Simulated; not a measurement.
# Cu2N2, PBE: a self-consistent calculation at fixed positions

Program: an electronic-structure code (development build), plane waves with its own PAW datasets. The cell is a known structure type with other elements put in, at an estimated volume. It was generated, and needn't be a real material.

## Input

Lengths are in Å, energies in eV and positions fractional. Keys for the starting density, mixing and convergence are left out.

```yaml
crystal:
  lattice:
    - [4.01911298, 2.00955649, 2.00955649]
    - [2.00955649, 4.01911298, 2.00955649]
    - [2.00955649, 2.00955649, 4.01911298]
  atoms:
    - { symbol: Cu, position: [0.0, 0.0, 0.0], spin: 2.0 }
    - { symbol: Cu, position: [0.5, 0.5, 0.5], spin: 2.0 }
    - { symbol: "N", position: [0.25, 0.25, 0.25] }
    - { symbol: "N", position: [0.75, 0.75, 0.75] }
kpoints:
  mp_grid: { grid: [7, 7, 7], shift: [0.5, 0.5, 0.5] }
magnetization:
  spin_polarized: true
scf:
  occupations: { method: fermi_dirac, width: 0.0895 }
hamiltonian:
  pseudopotentials: { kind: paw }
  xc: pbe
basis:
  ecutwfc: 420
```

## Result

- Free energy: -14013.8851 eV per cell, -3503.4713 eV per atom (its zero depends on the PAW datasets)
- Energy extrapolated to zero smearing: -14013.8574 eV per cell
- Valence electrons: 48
- k-points at the start of the run: 44
- Spin: collinear, with every site's spin moment under 0.01 μB

Electrons near each atom are the smooth valence density's integral over a sphere (radii in Å: Cu 1.40, N 1.02). The spheres may overlap, only waves up to 11 Å⁻¹ are summed, and the values aren't ionic charges.

| Atom | Electrons |
|---|---|
| Cu 1 | 19.44 |
| Cu 2 | 19.44 |
| N 3 | 4.89 |
| N 4 | 4.89 |

Long-wave Fourier components of the smooth valence density, as its integral over the cell times exp(-iG·r), in electrons:

| h k l | d, Å | Re | Im |
|---|---|---|---|
| 0 1 1 | 2.320 | 20.0 | 0.00 |
| 1 0 1 | 2.320 | 20.0 | 0.00 |
| 1 1 0 | 2.320 | 20.0 | 0.00 |
| 2 2 2 | 2.320 | 20.0 | 0.00 |
| 1 1 2 | 2.010 | 26.9 | 0.00 |
| 1 2 1 | 2.010 | 26.9 | 0.00 |
| 2 1 1 | 2.010 | 26.9 | 0.00 |
| 0 1 -1 | 1.421 | 17.7 | 0.00 |
| 1 0 -1 | 1.421 | 17.7 | 0.00 |
| 1 -1 0 | 1.421 | 17.7 | 0.00 |
| 2 3 3 | 1.421 | 17.8 | 0.00 |
| 3 2 3 | 1.421 | 17.8 | 0.00 |
| 3 3 2 | 1.421 | 17.8 | 0.00 |
| 0 0 2 | 1.212 | 11.7 | 0.00 |

This state isn't known to be the ground state.
